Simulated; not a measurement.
# GeO6Li4, a composed functional: a self-consistent calculation at fixed positions

Program: an electronic-structure code (development build), plane waves with its own PAW datasets. The cell is a crystal's, with a point defect. It was generated, and needn't be a real material.

## Input

Lengths are in Å, energies in eV and positions fractional. Keys for the starting density, mixing and convergence are left out.

```yaml
crystal:
  lattice:
    - [0.076876, 5.448623, 0.009258]
    - [4.76258, -2.656748, -0.029739]
    - [0.025245, -0.00818, -4.815691]
  atoms:
    - { symbol: Ge, position: [0.788242, 0.979574, 0.000444] }
    - { symbol: O, position: [0.126, 0.01968, 0.12221] }
    - { symbol: O, position: [0.875923, 0.04933, 0.61868] }
    - { symbol: Li, position: [0.494405, 0.285442, 0.00602] }
    - { symbol: Li, position: [0.495216, 0.626243, 0.470264] }
    - { symbol: Li, position: [0.196074, 0.659585, 0.999731] }
    - { symbol: Li, position: [0.825018, 0.360777, 0.504449] }
    - { symbol: O, position: [0.420948, 0.322113, 0.565399] }
    - { symbol: O, position: [0.538567, 0.709863, 0.088812] }
    - { symbol: O, position: [0.158644, 0.666021, 0.599489] }
    - { symbol: O, position: [0.795288, 0.313582, 0.131817] }
kpoints:
  mp_grid: { grid: [4, 4, 4], shift: [0.0, 0.0, 0.0] }
magnetization:
  spin_polarized: false
scf:
  occupations: { method: tetrahedron }
  lower_state_search: "off"
hamiltonian:
  pseudopotentials: { kind: paw }
  xc: { exchange: r2scan, correlation: pbe }
basis:
  ecutwfc: 500
```

## Result

- Free energy: -8527.5742 eV per cell, -775.2340 eV per atom (its zero depends on the PAW datasets)
- Valence electrons: 62
- k-points at the start of the run: 36
- Spin: not polarised

Electrons near each atom are the smooth valence density's integral over a sphere (radii in Å: Ge 1.40, O 0.95, Li 1.40). The spheres may overlap, only waves up to 11 Å⁻¹ are summed, and the values aren't ionic charges.

| Atom | Electrons |
|---|---|
| Ge 1 | 15.14 |
| O 2 | 5.52 |
| O 3 | 5.49 |
| Li 4 | 3.96 |
| Li 5 | 4.59 |
| Li 6 | 3.50 |
| Li 7 | 4.00 |
| O 8 | 5.39 |
| O 9 | 6.05 |
| O 10 | 5.36 |
| O 11 | 5.68 |

Long-wave Fourier components of the smooth valence density, as its integral over the cell times exp(-iG·r), in electrons:

| h k l | d, Å | Re | Im |
|---|---|---|---|
| 0 0 1 | 4.816 | 10.5 | -2.29 |
| 0 1 0 | 4.799 | 8.47 | -1.21 |
| 1 0 0 | 4.796 | 1.99 | 10.3 |
| 1 -1 0 | 4.681 | 4.67 | 12.4 |
| 0 1 1 | 3.417 | 12.1 | 3.24 |
| 1 0 1 | 3.402 | 3.30 | 12.5 |
| 1 0 -1 | 3.394 | -2.01 | 8.90 |
| 0 1 -1 | 3.382 | 13.4 | 3.54 |
| 1 -1 -1 | 3.370 | 4.48 | 7.97 |
| 1 -1 1 | 3.343 | 1.33 | 7.25 |
| 1 1 0 | 2.793 | 16.0 | 8.69 |
| 1 -2 0 | 2.725 | 20.8 | 10.1 |
| 2 -1 0 | 2.724 | -20.6 | 1.84 |
| 1 1 1 | 2.424 | -10.0 | -1.16 |

This state isn't known to be the ground state.
